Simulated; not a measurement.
# Sm4P4, r2SCAN: a self-consistent calculation at fixed positions

Program: an electronic-structure code (development build), plane waves with its own PAW datasets. The cell is strained, with displaced atoms. It was generated, and needn't be a real material.

## Input

Lengths are in Å, energies in eV and positions fractional. Keys for the starting density, mixing and convergence are left out.

```yaml
crystal:
  lattice:
    - [-5.820784, 0.004973, -0.043506]
    - [0.043506, 0.022165, 5.862518]
    - [2.927171, 5.837283, 2.975177]
  atoms:
    - { symbol: Sm, position: [0.999782, 0.00814, 0.987442] }
    - { symbol: Sm, position: [0.532403, 0.489771, 0.966333] }
    - { symbol: Sm, position: [0.755075, 0.731482, 0.489234] }
    - { symbol: Sm, position: [0.237629, 0.218552, 0.521363] }
    - { symbol: P, position: [0.728077, 0.303978, 0.497972] }
    - { symbol: P, position: [0.219165, 0.808391, 0.433721] }
    - { symbol: P, position: [0.96855, 0.491524, 0.001139] }
    - { symbol: P, position: [0.470214, 0.035825, 0.003097] }
kpoints:
  mp_grid: { grid: [4, 4, 3], shift: [0.0, 0.0, 0.0] }
magnetization:
  spin_polarized: false
scf:
  occupations: { method: fermi_dirac }
  lower_state_search: standard
hamiltonian:
  pseudopotentials: { kind: paw }
  xc: r2scan
basis:
  ecutwfc: 500
```

## Result

- Free energy: -36060.0003 eV per cell, -4507.5000 eV per atom (its zero depends on the PAW datasets)
- Energy extrapolated to zero smearing: -36059.6336 eV per cell
- Valence electrons: 84
- k-points at the start of the run: 26
- Spin: not polarised

Electrons near each atom are the smooth valence density's integral over a sphere (radii in Å: Sm 1.40, P 1.39). The spheres may overlap, only waves up to 11 Å⁻¹ are summed, and the values aren't ionic charges.

| Atom | Electrons |
|---|---|
| Sm 1 | 13.73 |
| Sm 2 | 13.77 |
| Sm 3 | 13.73 |
| Sm 4 | 13.65 |
| P 5 | 4.63 |
| P 6 | 4.63 |
| P 7 | 4.65 |
| P 8 | 4.68 |

Long-wave Fourier components of the smooth valence density, as the integral over the cell of the density times exp(-iG·r), in electrons:

| h k l | d, Å | Re | Im |
|---|---|---|---|
| 0 0 1 | 5.829 | 0.18 | 2.86 |
| 0 1 1 | 5.253 | 3.33 | -4.24 |
| 0 1 0 | 5.221 | 1.00 | -2.39 |
| 1 0 0 | 5.211 | 1.85 | 2.69 |
| 1 0 -1 | 5.204 | -1.54 | 3.81 |
| 1 -1 -1 | 4.161 | -1.05 | -3.17 |
| 1 1 0 | 4.100 | 0.34 | -7.92 |
| 1 -1 -2 | 3.393 | 26.9 | -10.4 |
| 1 -1 0 | 3.380 | 29.3 | -8.37 |
| 1 1 1 | 3.364 | 28.9 | 3.19 |
| 1 1 -1 | 3.343 | 27.9 | 0.74 |
| 0 1 2 | 3.250 | -3.72 | -4.44 |
| 1 0 1 | 3.234 | -0.19 | 0.36 |
| 1 0 -2 | 3.229 | 4.74 | 4.84 |

This state isn't known to be the ground state. Spin polarisation was switched off, and a magnetic state may lie much lower.
